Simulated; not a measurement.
# Gd2Se6Yb2, PBE: a self-consistent calculation at fixed positions

Program: an electronic-structure code (development build), plane waves with its own PAW datasets. The cell is a known structure type with other elements put in, at an estimated volume. It was generated, and needn't be a real material.

## Input

Lengths are in Å, energies in eV and positions fractional. Keys for the starting density, mixing and convergence are left out.

```yaml
crystal:
  lattice:
    - [3.92496216, 0.0, 0.0]
    - [1.96248108, -6.43306986, 0.0]
    - [0.0, 0.0, -9.72853832]
  atoms:
    - { symbol: Gd, position: [0.7494, 0.5012, 0.75] }
    - { symbol: Gd, position: [0.2506, 0.4988, 0.25] }
    - { symbol: Se, position: [0.35482, 0.29036, 0.93481] }
    - { symbol: Se, position: [0.64518, 0.70964, 0.43481] }
    - { symbol: Se, position: [0.64518, 0.70964, 0.06519] }
    - { symbol: Se, position: [0.35482, 0.29036, 0.56519] }
    - { symbol: Se, position: [0.09061, 0.81878, 0.75] }
    - { symbol: Se, position: [0.90939, 0.18122, 0.25] }
    - { symbol: Yb, position: [0.0, 0.0, 0.0] }
    - { symbol: Yb, position: [0.0, 0.0, 0.5] }
kpoints:
  mp_grid: { grid: [5, 3, 2], shift: [0.5, 0.5, 0.5] }
magnetization:
  spin_polarized: true
scf:
  occupations: { method: gaussian, width: 0.0583 }
hamiltonian:
  pseudopotentials: { kind: paw }
  xc: pbe
basis:
  ecutwfc: 420
```

## Result

- Free energy: -79085.6978 eV per cell, -7908.5698 eV per atom (its zero depends on the PAW datasets)
- Energy extrapolated to zero smearing: -79085.6921 eV per cell
- Valence electrons: 180
- k-points at the start of the run: 8
- Spin: collinear
- Total spin moment of the cell: about 12.8 μB

Electrons near each atom are the smooth valence density's integral over a sphere (radii in Å: Gd 1.40, Se 1.40, Yb 1.40). The spheres may overlap, only waves up to 11 Å⁻¹ are summed, and the values aren't ionic charges. The spin moments are the program's own, from other spheres that don't overlap.

| Atom | Electrons | Spin moment, μB |
|---|---|---|
| Gd 1 | 15.64 | 6.90 |
| Gd 2 | 15.64 | 6.90 |
| Se 3 | 15.11 | -0.05 |
| Se 4 | 15.11 | -0.05 |
| Se 5 | 15.11 | -0.05 |
| Se 6 | 15.11 | -0.05 |
| Se 7 | 15.23 | -0.04 |
| Se 8 | 15.23 | -0.04 |
| Yb 9 | 22.12 | -0.40 |
| Yb 10 | 22.12 | -0.40 |

Long-wave Fourier components of the smooth valence density, as its integral over the cell times exp(-iG·r), in electrons:

| h k l | d, Å | Re | Im |
|---|---|---|---|
| 0 1 0 | 6.433 | 9.90 | 0.00 |
| 0 1 1 | 5.366 | -4.13 | 0.00 |
| 0 1 -1 | 5.366 | 4.13 | 0.00 |
| 0 0 2 | 4.864 | 22.3 | 0.00 |
| 0 1 2 | 3.880 | 43.0 | 0.00 |
| 0 1 -2 | 3.880 | 43.0 | 0.00 |
| 1 0 0 | 3.754 | 27.1 | 0.00 |
| 1 1 0 | 3.754 | 27.1 | 0.00 |
| 1 0 1 | 3.502 | 4.72 | 0.00 |
| 1 0 -1 | 3.502 | -4.72 | 0.00 |
| 1 1 1 | 3.502 | -4.72 | 0.00 |
| 1 1 -1 | 3.502 | 4.72 | 0.00 |
| 0 2 0 | 3.216 | 1.33 | 0.00 |
| 0 2 1 | 3.054 | -25.1 | 0.00 |

This state isn't known to be the ground state.
